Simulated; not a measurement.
# NiEu, LDA with spin-orbit coupling: a self-consistent calculation at fixed positions

Program: an electronic-structure code (development build), plane waves with its own PAW datasets. The cell is a known structure type with other elements put in, at an estimated volume. It was generated, and needn't be a real material.

## Input

Lengths are in Å, energies in eV and positions fractional. Keys for the starting density, mixing and convergence are left out.

```yaml
crystal:
  lattice:
    - [0.0, 2.79100154, 2.79100154]
    - [2.79100154, 0.0, 2.79100154]
    - [2.79100154, 2.79100154, 0.0]
  atoms:
    - { symbol: Ni, position: [0.0, 0.0, 0.0], spin: 2, spin_axis: [-0.87445, -0.22524, -0.42965] }
    - { symbol: Eu, position: [0.5, 0.5, 0.5], spin: 7, spin_axis: [-0.87445, -0.22524, -0.42965] }
kpoints:
  mp_grid: { grid: [6, 6, 6], shift: [0.0, 0.0, 0.0] }
magnetization:
  noncollinear: true
  spin_orbit: true
scf:
  occupations: { method: fermi_dirac }
hamiltonian:
  pseudopotentials: { kind: paw_fr }
  xc: lda
basis:
  ecutwfc: 420
```

## Result

- Free energy: -14348.2053 eV per cell, -7174.1026 eV per atom (its zero depends on the PAW datasets)
- Energy extrapolated to zero smearing: -14348.1461 eV per cell
- Valence electrons: 35
- k-points at the start of the run: 112
- Spin: spinor wavefunctions
- Total spin moment of the cell: about (-3.8, -3.4, -4.3) μB

Electrons near each atom are the smooth valence density's integral over a sphere (radii in Å: Ni 1.38, Eu 1.40). The spheres may overlap, only waves up to 11 Å⁻¹ are summed, and the values aren't ionic charges. The spin moments are the program's own, under a smooth weight round each atom that overlaps its neighbours', so an atom can show some of a neighbour's spin and they needn't add up to the total.

| Atom | Electrons | Spin moment (x, y, z), μB |
|---|---|---|
| Ni 1 | 17.54 | 0.05, 0.04, 0.05 |
| Eu 2 | 14.87 | -3.52, -3.15, -3.97 |

Long-wave Fourier components of the smooth valence density, as its integral over the cell times exp(-iG·r), in electrons:

| h k l | d, Å | Re | Im |
|---|---|---|---|
| 0 0 1 | 3.223 | 3.84 | 0.00 |
| 0 1 0 | 3.223 | 3.84 | 0.00 |
| 1 0 0 | 3.223 | 3.84 | 0.00 |
| 1 1 1 | 3.223 | 3.85 | 0.00 |
| 0 1 1 | 2.791 | 22.2 | 0.00 |
| 1 0 1 | 2.791 | 22.2 | 0.00 |
| 1 1 0 | 2.791 | 22.2 | 0.00 |
| 1 2 1 | 1.974 | 16.2 | 0.00 |
| 2 1 1 | 1.974 | 16.2 | 0.00 |
| 0 1 -1 | 1.974 | 16.2 | 0.00 |
| 1 0 -1 | 1.974 | 16.2 | 0.00 |
| 1 1 2 | 1.974 | 16.2 | 0.00 |
| 1 -1 0 | 1.974 | 16.2 | 0.00 |
| 0 1 2 | 1.683 | 4.63 | 0.00 |

This state isn't known to be the ground state.
